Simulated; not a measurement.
# CsF6Cr, r2SCAN +U: a self-consistent calculation at fixed positions

Program: an electronic-structure code (development build), plane waves with its own PAW datasets. The cell is a known structure type with other elements put in, at an estimated volume. It was generated, and needn't be a real material.

## Input

Lengths are in Å, energies in eV and positions fractional. Keys for the starting density, mixing and convergence are left out.

```yaml
crystal:
  lattice:
    - [3.927892, 2.267771, 2.717136]
    - [-3.927892, 2.267771, 2.717136]
    - [0.0, -4.535542, 2.717136]
  atoms:
    - { symbol: Cs, position: [0.0, 0.0, 0.0] }
    - { symbol: F, position: [0.208, 0.5809, 0.3068] }
    - { symbol: F, position: [0.3068, 0.208, 0.5809] }
    - { symbol: F, position: [0.5809, 0.3068, 0.208] }
    - { symbol: F, position: [0.792, 0.4191, 0.6932] }
    - { symbol: F, position: [0.6932, 0.792, 0.4191] }
    - { symbol: F, position: [0.4191, 0.6932, 0.792] }
    - { symbol: Cr, position: [0.5, 0.5, 0.5] }
kpoints:
  mp_grid: { grid: [4, 4, 4], shift: [0.5, 0.5, 0.5] }
magnetization:
  spin_polarized: true
  magnetic_field: -315.0
scf:
  occupations: { method: fermi_dirac }
hamiltonian:
  pseudopotentials: { kind: paw }
  xc: r2scan
  hubbard: { projectors: atomic, sites: [{ species: Cr, l: d, u_eff: 5.47 }] }
basis:
  ecutwfc: 500
```

## Result

- Free energy: -13924.9332 eV per cell, -1740.6166 eV per atom (its zero depends on the PAW datasets)
- Energy extrapolated to zero smearing: -13924.9019 eV per cell
- Valence electrons: 65
- k-points at the start of the run: 12
- Spin: collinear
- Total spin moment of the cell: about -1.0 μB

Electrons near each atom are the smooth valence density's integral over a sphere (radii in Å: Cs 1.40, F 0.96, Cr 1.40). The spheres may overlap, only waves up to 11 Å⁻¹ are summed, and the values aren't ionic charges. The spin moments are the program's own, from other spheres that don't overlap.

| Atom | Electrons | Spin moment, μB |
|---|---|---|
| Cs 1 | 6.68 | 0.01 |
| F 2 | 6.65 | 0.17 |
| F 3 | 6.65 | 0.17 |
| F 4 | 6.65 | 0.17 |
| F 5 | 6.65 | 0.17 |
| F 6 | 6.65 | 0.17 |
| F 7 | 6.65 | 0.17 |
| Cr 8 | 14.48 | -1.72 |

Eigenvalues of the Hubbard occupation matrices (spin up; spin down):

- Cr 8 3d: 0.19 0.20 0.20 0.45 0.45; 0.57 0.57 0.71 0.71 0.96

Long-wave Fourier components of the smooth valence density, as the integral over the cell of the density times exp(-iG·r), in electrons:

| h k l | d, Å | Re | Im |
|---|---|---|---|
| 0 0 1 | 5.223 | -18.1 | 0.00 |
| 0 1 0 | 5.223 | -18.1 | 0.00 |
| 1 0 0 | 5.223 | -18.1 | 0.00 |
| 0 1 -1 | 3.928 | 14.5 | 0.00 |
| 1 0 -1 | 3.928 | 14.5 | 0.00 |
| 1 -1 0 | 3.928 | 14.5 | 0.00 |
| 0 1 1 | 3.496 | 13.8 | 0.00 |
| 1 0 1 | 3.496 | 13.8 | 0.00 |
| 1 1 0 | 3.496 | 13.8 | 0.00 |
| 1 1 -1 | 3.139 | -11.6 | 0.00 |
| 1 -1 1 | 3.139 | -11.6 | 0.00 |
| 1 -1 -1 | 3.139 | -11.6 | 0.00 |
| 1 1 1 | 2.717 | 19.4 | 0.00 |
| 0 0 2 | 2.612 | -0.66 | 0.00 |

This state isn't known to be the ground state.
